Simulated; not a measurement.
# Cs2Cl6Re, a composed functional: a self-consistent calculation at fixed positions

Program: an electronic-structure code (development build), plane waves with its own PAW datasets. The cell is a slab in vacuum. It was generated, and needn't be a real material.

## Input

Lengths are in Å, energies in eV and positions fractional. Keys for the starting density, mixing and convergence are left out.

```yaml
crystal:
  lattice:
    - [7.121442, 0.0, 0.0]
    - [-0.073724, -7.53442, 0.0]
    - [0.0, 0.0, 19.59304412]
  atoms:
    - { symbol: Cs, position: [0.876175, 0.612971, 0.5598721] }
    - { symbol: Cs, position: [0.3658, 0.097885, 0.56484749] }
    - { symbol: Cl, position: [0.877141, 0.13453, 0.5515253] }
    - { symbol: Cl, position: [0.663158, 0.345264, 0.43382743] }
    - { symbol: Cl, position: [0.378163, 0.602482, 0.56617257] }
    - { symbol: Cl, position: [0.101509, 0.872217, 0.44313702] }
    - { symbol: Cl, position: [0.115148, 0.332304, 0.4433592] }
    - { symbol: Cl, position: [0.649288, 0.847999, 0.44802233] }
    - { symbol: Re, position: [0.857717, 0.106028, 0.43994642] }
kpoints:
  mp_grid: { grid: [3, 3, 1], shift: [0.0, 0.5, 0.0] }
magnetization:
  spin_polarized: false
scf:
  occupations: { method: fermi_dirac }
  lower_state_search: "off"
hamiltonian:
  pseudopotentials: { kind: paw }
  xc: { exchange: { b88: 0.56, rpw86: 0.44 }, correlation: pbe }
efield:
  axis: 3
  dipole_correction: true
basis:
  ecutwfc: 420
```

## Result

- Free energy: -28877.1334 eV per cell, -3208.5704 eV per atom (its zero depends on the PAW datasets)
- Energy extrapolated to zero smearing: -28876.9490 eV per cell
- Valence electrons: 75
- k-points at the start of the run: 5
- Spin: not polarised

Electrons near each atom are the smooth valence density's integral over a sphere (radii in Å: Cs 1.40, Cl 1.28, Re 1.40). The spheres may overlap, only waves up to 11 Å⁻¹ are summed, and the values aren't ionic charges.

| Atom | Electrons |
|---|---|
| Cs 1 | 6.68 |
| Cs 2 | 6.67 |
| Cl 3 | 6.35 |
| Cl 4 | 6.23 |
| Cl 5 | 6.16 |
| Cl 6 | 6.18 |
| Cl 7 | 6.17 |
| Cl 8 | 6.18 |
| Re 9 | 13.49 |

Long-wave Fourier components of the smooth valence density, as its integral over the cell times exp(-iG·r), in electrons:

| h k l | d, Å | Re | Im |
|---|---|---|---|
| 0 0 1 | 19.593 | -68.5 | -3.72 |
| 0 0 2 | 9.796 | 50.9 | 7.01 |
| 0 1 0 | 7.534 | 11.0 | -9.33 |
| 1 0 0 | 7.121 | 11.1 | 12.1 |
| 0 1 1 | 7.032 | -14.2 | 4.09 |
| 0 1 -1 | 7.032 | -6.46 | 13.0 |
| 1 0 1 | 6.693 | -5.09 | -15.6 |
| 1 0 -1 | 6.693 | -15.7 | -6.88 |
| 0 0 3 | 6.531 | -27.5 | -9.44 |
| 0 1 2 | 5.972 | 15.2 | 1.59 |
| 0 1 -2 | 5.972 | 1.73 | -14.2 |
| 1 0 2 | 5.760 | -0.66 | 16.6 |
| 1 0 -2 | 5.760 | 17.9 | 1.35 |
| 1 -1 0 | 5.201 | 0.98 | 11.5 |

This state isn't known to be the ground state.
